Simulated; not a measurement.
# InNSc3, PBE: a self-consistent calculation at fixed positions

Program: an electronic-structure code (development build), plane waves with its own PAW datasets. The cell is a slab in vacuum. It was generated, and needn't be a real material.

## Input

Lengths are in Å, energies in eV and positions fractional. Keys for the starting density, mixing and convergence are left out.

```yaml
crystal:
  lattice:
    - [4.38765, 0.0, 0.0]
    - [-0.065789, 4.343204, 0.0]
    - [0.0, 0.0, 13.521975]
  atoms:
    - { symbol: In, position: [0.987299, 0.013156, 0.247013] }
    - { symbol: "N", position: [0.505887, 0.473282, 0.083016] }
    - { symbol: Sc, position: [0.532812, 0.519107, 0.247417] }
    - { symbol: Sc, position: [0.997046, 0.498849, 0.08144] }
    - { symbol: Sc, position: [0.522663, 0.995502, 0.082559] }
kpoints:
  mp_grid: { grid: [4, 4, 1], shift: [0.0, 0.0, 0.0] }
magnetization:
  spin_polarized: false
scf:
  occupations: { method: cold, width: 0.1307 }
  lower_state_search: "off"
hamiltonian:
  pseudopotentials: { kind: paw }
  xc: pbe
basis:
  ecutwfc: 420
```

## Result

- Free energy: -12391.4495 eV per cell, -2478.2899 eV per atom (its zero depends on the PAW datasets)
- Energy extrapolated to zero smearing: -12391.4415 eV per cell
- Valence electrons: 51
- k-points at the start of the run: 10
- Spin: not polarised

Electrons near each atom are the smooth valence density's integral over a sphere (radii in Å: In 1.40, N 1.02, Sc 1.40). The spheres may overlap, only waves up to 11 Å⁻¹ are summed, and the values aren't ionic charges.

| Atom | Electrons |
|---|---|
| In 1 | 11.58 |
| N 2 | 4.89 |
| Sc 3 | 9.52 |
| Sc 4 | 9.68 |
| Sc 5 | 9.74 |

Long-wave Fourier components of the smooth valence density, as its integral over the cell times exp(-iG·r), in electrons:

| h k l | d, Å | Re | Im |
|---|---|---|---|
| 0 0 1 | 13.522 | 23.1 | -36.2 |
| 0 0 2 | 6.761 | -8.95 | -21.4 |
| 0 0 3 | 4.507 | -0.83 | -2.65 |
| 1 0 0 | 4.387 | -2.14 | 3.93 |
| 0 1 0 | 4.343 | -2.26 | -0.40 |
| 1 0 1 | 4.173 | -0.43 | 1.46 |
| 1 0 -1 | 4.173 | -6.67 | 1.14 |
| 0 1 1 | 4.135 | -3.72 | -0.27 |
| 0 1 -1 | 4.135 | -3.49 | -0.66 |
| 1 0 2 | 3.680 | -2.28 | 1.87 |
| 1 0 -2 | 3.680 | -4.83 | -5.01 |
| 0 1 2 | 3.654 | -4.03 | 2.92 |
| 0 1 -2 | 3.654 | -3.19 | -3.76 |
| 0 0 4 | 3.381 | 6.84 | -14.4 |

This state isn't known to be the ground state.
